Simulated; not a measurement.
# La2Ga2, a composed functional: a self-consistent calculation at fixed positions

Program: an electronic-structure code (development build), plane waves with its own PAW datasets. The cell is a known structure type with other elements put in, at an estimated volume. It was generated, and needn't be a real material.

## Input

Lengths are in Å, energies in eV and positions fractional. Keys for the starting density, mixing and convergence are left out.

```yaml
crystal:
  lattice:
    - [4.520647, 0.0, 0.0]
    - [2.260323, -5.705977, 0.0]
    - [0.0, 0.0, -4.280008]
  atoms:
    - { symbol: La, position: [0.138, 0.724, 0.75] }
    - { symbol: La, position: [0.862, 0.276, 0.25] }
    - { symbol: Ga, position: [0.417, 0.166, 0.75] }
    - { symbol: Ga, position: [0.583, 0.834, 0.25] }
kpoints:
  mp_grid: { grid: [4, 3, 4], shift: [0.0, 0.5, 0.5] }
magnetization:
  spin_polarized: false
scf:
  occupations: { method: fermi_dirac }
  lower_state_search: "off"
hamiltonian:
  pseudopotentials: { kind: paw }
  xc:
    exchange: { pbe: { weight: 1.0, kappa: 0.849, mu: 0.129 } }
    correlation: pbe
basis:
  ecutwfc: 420
```

## Result

- Free energy: -19796.5664 eV per cell, -4949.1416 eV per atom (its zero depends on the PAW datasets)
- Energy extrapolated to zero smearing: -19796.4849 eV per cell
- Valence electrons: 48
- k-points at the start of the run: 14
- Spin: not polarised

Electrons near each atom are the smooth valence density's integral over a sphere (radii in Å: La 1.40, Ga 1.40). The spheres may overlap, only waves up to 11 Å⁻¹ are summed, and the values aren't ionic charges.

| Atom | Electrons |
|---|---|
| La 1 | 8.24 |
| La 2 | 8.24 |
| Ga 3 | 12.01 |
| Ga 4 | 12.01 |

Long-wave Fourier components of the smooth valence density, as its integral over the cell times exp(-iG·r), in electrons:

| h k l | d, Å | Re | Im |
|---|---|---|---|
| 0 1 0 | 5.706 | 9.14 | 0.00 |
| 1 1 0 | 4.203 | -10.3 | 0.00 |
| 1 0 0 | 4.203 | -10.3 | 0.00 |
| 0 1 1 | 3.424 | 7.31 | 0.00 |
| 0 1 -1 | 3.424 | -7.31 | 0.00 |
| 1 1 1 | 2.999 | -15.1 | 0.00 |
| 1 1 -1 | 2.999 | 15.1 | 0.00 |
| 1 0 1 | 2.999 | 15.1 | 0.00 |
| 1 0 -1 | 2.999 | -15.1 | 0.00 |
| 1 2 0 | 2.911 | -6.52 | 0.00 |
| 1 -1 0 | 2.911 | -6.52 | 0.00 |
| 0 2 0 | 2.853 | -15.8 | 0.00 |
| 1 2 1 | 2.407 | -18.3 | 0.00 |
| 1 2 -1 | 2.407 | 18.3 | 0.00 |

This state isn't known to be the ground state.
